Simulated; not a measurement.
# K4Zn2P4, PBE: a self-consistent calculation at fixed positions

Program: an electronic-structure code (development build), plane waves with its own PAW datasets. The cell is a known structure type with other elements put in, then strained and with its atoms displaced. It was generated, and needn't be a real material.

## Input

Lengths are in Å, energies in eV and positions fractional. Keys for the starting density, mixing and convergence are left out.

```yaml
crystal:
  lattice:
    - [-0.000666, -0.083969, 6.378738]
    - [6.700622, -0.042372, -0.000705]
    - [3.309539, 6.606987, -3.275913]
  atoms:
    - { symbol: K, position: [0.339728, 0.830361, 0.707178] }
    - { symbol: K, position: [0.65644, 0.125589, 0.305512] }
    - { symbol: K, position: [0.133905, 0.570348, 0.246396] }
    - { symbol: K, position: [0.868374, 0.420202, 0.733285] }
    - { symbol: Zn, position: [0.242754, 0.047358, 0.974703] }
    - { symbol: Zn, position: [0.798425, 0.009208, 0.030611] }
    - { symbol: P, position: [0.089627, 0.070608, 0.23725] }
    - { symbol: P, position: [0.875515, 0.859621, 0.832413] }
    - { symbol: P, position: [0.451248, 0.330507, 0.773337] }
    - { symbol: P, position: [0.610775, 0.668444, 0.228843] }
kpoints:
  mp_grid: { grid: [3, 3, 3], shift: [0.5, 0.0, 0.5] }
magnetization:
  spin_polarized: false
scf:
  occupations: { method: fermi_dirac }
  lower_state_search: "off"
hamiltonian:
  pseudopotentials: { kind: paw }
  xc: pbe
basis:
  ecutwfc: 420
```

## Result

- Free energy: -15811.0801 eV per cell, -1581.1080 eV per atom (its zero depends on the PAW datasets)
- Energy extrapolated to zero smearing: -15810.8998 eV per cell
- Valence electrons: 80
- k-points at the start of the run: 14
- Spin: not polarised

Electrons near each atom are the smooth valence density's integral over a sphere (radii in Å: K 1.40, Zn 1.40, P 1.39). The spheres may overlap, only waves up to 11 Å⁻¹ are summed, and the values aren't ionic charges.

| Atom | Electrons |
|---|---|
| K 1 | 7.86 |
| K 2 | 7.87 |
| K 3 | 7.91 |
| K 4 | 7.92 |
| Zn 5 | 11.03 |
| Zn 6 | 11.61 |
| P 7 | 4.49 |
| P 8 | 4.26 |
| P 9 | 4.19 |
| P 10 | 4.09 |

Long-wave Fourier components of the smooth valence density, as its integral over the cell times exp(-iG·r), in electrons:

| h k l | d, Å | Re | Im |
|---|---|---|---|
| 0 0 1 | 6.584 | 19.9 | -0.78 |
| 0 1 0 | 6.002 | 18.9 | -1.58 |
| 0 1 1 | 5.941 | 17.9 | -4.86 |
| 1 0 -1 | 5.800 | 2.72 | 1.79 |
| 1 0 0 | 5.681 | 4.88 | 1.33 |
| 1 -1 -1 | 4.620 | 0.71 | 1.00 |
| 1 1 0 | 4.618 | 3.67 | 0.72 |
| 1 1 -1 | 3.831 | -15.7 | 0.68 |
| 1 -1 -2 | 3.801 | 11.3 | -2.98 |
| 1 -1 0 | 3.764 | -7.87 | 0.70 |
| 1 1 1 | 3.733 | 15.5 | 1.19 |
| 0 1 -1 | 3.693 | 18.3 | 0.31 |
| 1 0 -2 | 3.661 | 1.36 | 1.03 |
| 0 1 2 | 3.651 | 25.7 | -1.16 |

This state isn't known to be the ground state.
